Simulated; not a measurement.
# Cs2KF6V, a composed functional: a self-consistent calculation at fixed positions

Program: an electronic-structure code (development build), plane waves with its own PAW datasets. The cell is a known structure type with other elements put in, at an estimated volume. It was generated, and needn't be a real material.

## Input

Lengths are in Å, energies in eV and positions fractional. Keys for the starting density, mixing and convergence are left out.

```yaml
crystal:
  lattice:
    - [0.0, 4.484975, 4.484975]
    - [4.484975, 0.0, 4.484975]
    - [4.484975, 4.484975, 0.0]
  atoms:
    - { symbol: Cs, position: [0.25, 0.25, 0.25] }
    - { symbol: Cs, position: [0.75, 0.75, 0.75] }
    - { symbol: K, position: [0.5, 0.5, 0.5] }
    - { symbol: F, position: [0.78, 0.22, 0.22] }
    - { symbol: F, position: [0.22, 0.78, 0.22] }
    - { symbol: F, position: [0.22, 0.78, 0.78] }
    - { symbol: F, position: [0.78, 0.22, 0.78] }
    - { symbol: F, position: [0.22, 0.22, 0.78] }
    - { symbol: F, position: [0.78, 0.78, 0.22] }
    - { symbol: V, position: [0.0, 0.0, 0.0] }
kpoints:
  mp_grid: { grid: [2, 2, 2], shift: [0, 0, 0] }
magnetization:
  spin_polarized: false
scf:
  occupations: { method: gaussian, width: 0.0127 }
hamiltonian:
  pseudopotentials: { kind: paw }
  xc: { exchange: pbesol, correlation: pbesol, exx: { coeff: 0.299 } }
basis:
  ecutwfc: 420
```

## Result

The hybrid ran on the mesh above. Its free energy and density were then corrected to a 4×4×4 mesh, by adding the change that a PBEsol run showed between the two meshes.

- Free energy: -20485.3640 eV per cell, -2048.5364 eV per atom (its zero depends on the PAW datasets)
- Valence electrons: 82
- k-points at the start of the run: 3
- Spin: not polarised

Electrons near each atom are the smooth valence density's integral over a sphere (radii in Å: Cs 1.40, K 1.40, F 0.96, V 1.40). The spheres may overlap, only waves up to 11 Å⁻¹ are summed, and the values aren't ionic charges.

| Atom | Electrons |
|---|---|
| Cs 1 | 6.69 |
| Cs 2 | 6.69 |
| K 3 | 7.92 |
| F 4 | 6.74 |
| F 5 | 6.74 |
| F 6 | 6.74 |
| F 7 | 6.74 |
| F 8 | 6.74 |
| F 9 | 6.74 |
| V 10 | 12.65 |

Long-wave Fourier components of the smooth valence density, as its integral over the cell times exp(-iG·r), in electrons:

| h k l | d, Å | Re | Im |
|---|---|---|---|
| 0 0 1 | 5.179 | 10.9 | 0.00 |
| 0 1 0 | 5.179 | 10.9 | 0.00 |
| 1 0 0 | 5.179 | 10.9 | 0.00 |
| 1 1 1 | 5.179 | 10.9 | 0.00 |
| 0 1 1 | 4.485 | 19.9 | 0.00 |
| 1 0 1 | 4.485 | 19.9 | 0.00 |
| 1 1 0 | 4.485 | 19.9 | 0.00 |
| 0 1 -1 | 3.171 | 10.6 | 0.00 |
| 1 0 -1 | 3.171 | 10.6 | 0.00 |
| 1 1 2 | 3.171 | 10.6 | 0.00 |
| 1 -1 0 | 3.171 | 10.6 | 0.00 |
| 1 2 1 | 3.171 | 10.6 | 0.00 |
| 2 1 1 | 3.171 | 10.6 | 0.00 |
| 0 1 2 | 2.704 | 1.28 | 0.00 |

This state isn't known to be the ground state.
